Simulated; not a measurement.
# BaSnAg2Se4, PBE: a self-consistent calculation at fixed positions

Program: an electronic-structure code (development build), plane waves with its own PAW datasets. The cell is strained, with displaced atoms. It was generated, and needn't be a real material.

## Input

Lengths are in Å, energies in eV and positions fractional. Keys for the starting density, mixing and convergence are left out.

```yaml
crystal:
  lattice:
    - [-3.60744, 3.822852, 4.368114]
    - [3.613999, -3.887388, 4.43176]
    - [3.51583, 3.800469, -4.426162]
  atoms:
    - { symbol: Ba, position: [0.985909, 0.002915, 0.004584], spin: 0.125 }
    - { symbol: Sn, position: [0.487334, 0.485484, 0.007958], spin: 0.125 }
    - { symbol: Ag, position: [0.678984, 0.21555, 0.536066], spin: 0.125 }
    - { symbol: Ag, position: [0.313366, 0.776836, 0.444682], spin: 0.125 }
    - { symbol: Se, position: [0.559189, 0.516141, 0.383027], spin: 0.125 }
    - { symbol: Se, position: [0.168001, 0.086436, 0.604487], spin: 0.125 }
    - { symbol: Se, position: [0.413965, 0.856604, 0.966028], spin: 0.125 }
    - { symbol: Se, position: [0.88037, 0.469605, 0.006514], spin: 0.125 }
kpoints:
  mp_grid: { grid: [3, 3, 4], shift: [0.5, 0.5, 0.0] }
magnetization:
  spin_polarized: true
scf:
  occupations: { method: fermi_dirac, width: 0.0338 }
hamiltonian:
  pseudopotentials: { kind: paw }
  xc: pbe
basis:
  ecutwfc: 420
total_charge: 1.0
```

## Result

- Free energy: -49043.3007 eV per cell, -6130.4126 eV per atom (its zero depends on the PAW datasets)
- Energy extrapolated to zero smearing: -49043.2919 eV per cell
- Valence electrons: 125
- k-points at the start of the run: 19
- Spin: collinear, with every site's spin moment under 0.01 μB

Electrons near each atom are the smooth valence density's integral over a sphere (radii in Å: Ba 1.40, Sn 1.40, Ag 1.40, Se 1.40). The spheres may overlap, only waves up to 11 Å⁻¹ are summed, and the values aren't ionic charges.

| Atom | Electrons |
|---|---|
| Ba 1 | 7.26 |
| Sn 2 | 12.29 |
| Ag 3 | 17.89 |
| Ag 4 | 17.95 |
| Se 5 | 15.09 |
| Se 6 | 14.98 |
| Se 7 | 14.76 |
| Se 8 | 15.00 |

Long-wave Fourier components of the smooth valence density, as its integral over the cell times exp(-iG·r), in electrons:

| h k l | d, Å | Re | Im |
|---|---|---|---|
| 0 1 -1 | 5.804 | -27.4 | -7.39 |
| 1 0 0 | 5.719 | -26.3 | -5.44 |
| 0 1 0 | 5.542 | -5.26 | 1.51 |
| 1 0 -1 | 5.535 | 6.86 | -3.11 |
| 1 -1 0 | 5.270 | -13.4 | -12.5 |
| 0 0 1 | 5.144 | -7.40 | -1.06 |
| 1 1 -1 | 4.400 | -27.4 | 2.65 |
| 1 -1 1 | 3.811 | 4.31 | 2.99 |
| 1 -1 -1 | 3.564 | -0.43 | 7.64 |
| 0 2 -1 | 3.396 | 27.0 | 32.7 |
| 2 0 -1 | 3.359 | 29.5 | 46.1 |
| 1 1 -2 | 3.359 | 17.3 | -31.8 |
| 1 1 0 | 3.329 | 36.4 | -34.9 |
| 1 -2 1 | 3.182 | 7.29 | 28.1 |

This state isn't known to be the ground state.
